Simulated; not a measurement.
# ZrP3, r2SCAN: a self-consistent calculation at fixed positions

Program: an electronic-structure code (development build), plane waves with its own PAW datasets. The cell is a known structure type with other elements put in, at an estimated volume. It was generated, and needn't be a real material.

## Input

Lengths are in Å, energies in eV and positions fractional. Keys for the starting density, mixing and convergence are left out.

```yaml
crystal:
  lattice:
    - [0.0, 3.97611, 0.0]
    - [3.97611, 0.0, 0.0]
    - [1.988055, 1.988055, -4.370116]
  atoms:
    - { symbol: Zr, position: [0.0, 0.0, 0.0] }
    - { symbol: P, position: [0.5, 0.5, 0.0] }
    - { symbol: P, position: [0.75, 0.25, 0.5] }
    - { symbol: P, position: [0.25, 0.75, 0.5] }
kpoints:
  mp_grid: { grid: [5, 5, 4], shift: [0.5, 0.5, 0.0] }
magnetization:
  spin_polarized: false
scf:
  occupations: { method: gaussian, width: 0.1008 }
  lower_state_search: "off"
hamiltonian:
  pseudopotentials: { kind: paw }
  xc: r2scan
basis:
  ecutwfc: 500
```

## Result

- Free energy: -6473.1747 eV per cell, -1618.2937 eV per atom (its zero depends on the PAW datasets)
- Energy extrapolated to zero smearing: -6473.1682 eV per cell
- Valence electrons: 27
- k-points at the start of the run: 33
- Spin: not polarised

Electrons near each atom are the smooth valence density's integral over a sphere (radii in Å: Zr 1.40, P 1.39). The spheres may overlap, only waves up to 11 Å⁻¹ are summed, and the values aren't ionic charges.

| Atom | Electrons |
|---|---|
| Zr 1 | 9.90 |
| P 2 | 4.45 |
| P 3 | 4.33 |
| P 4 | 4.33 |

Long-wave Fourier components of the smooth valence density, as its integral over the cell times exp(-iG·r), in electrons:

| h k l | d, Å | Re | Im |
|---|---|---|---|
| 0 0 1 | 4.370 | 5.19 | 0.00 |
| 0 1 0 | 3.619 | 4.63 | 0.00 |
| 0 1 1 | 3.619 | 4.63 | 0.00 |
| 1 0 0 | 3.619 | 4.63 | 0.00 |
| 1 0 1 | 3.619 | 4.63 | 0.00 |
| 1 1 1 | 2.812 | 3.88 | 0.00 |
| 1 -1 0 | 2.812 | 3.90 | 0.00 |
| 1 1 0 | 2.365 | 6.69 | 0.00 |
| 1 1 2 | 2.365 | 6.68 | 0.00 |
| 1 -1 1 | 2.365 | 6.69 | 0.00 |
| 1 -1 -1 | 2.365 | 6.69 | 0.00 |
| 0 1 2 | 2.350 | 3.23 | 0.00 |
| 0 1 -1 | 2.350 | 3.24 | 0.00 |
| 1 0 2 | 2.350 | 3.23 | 0.00 |

This state isn't known to be the ground state.
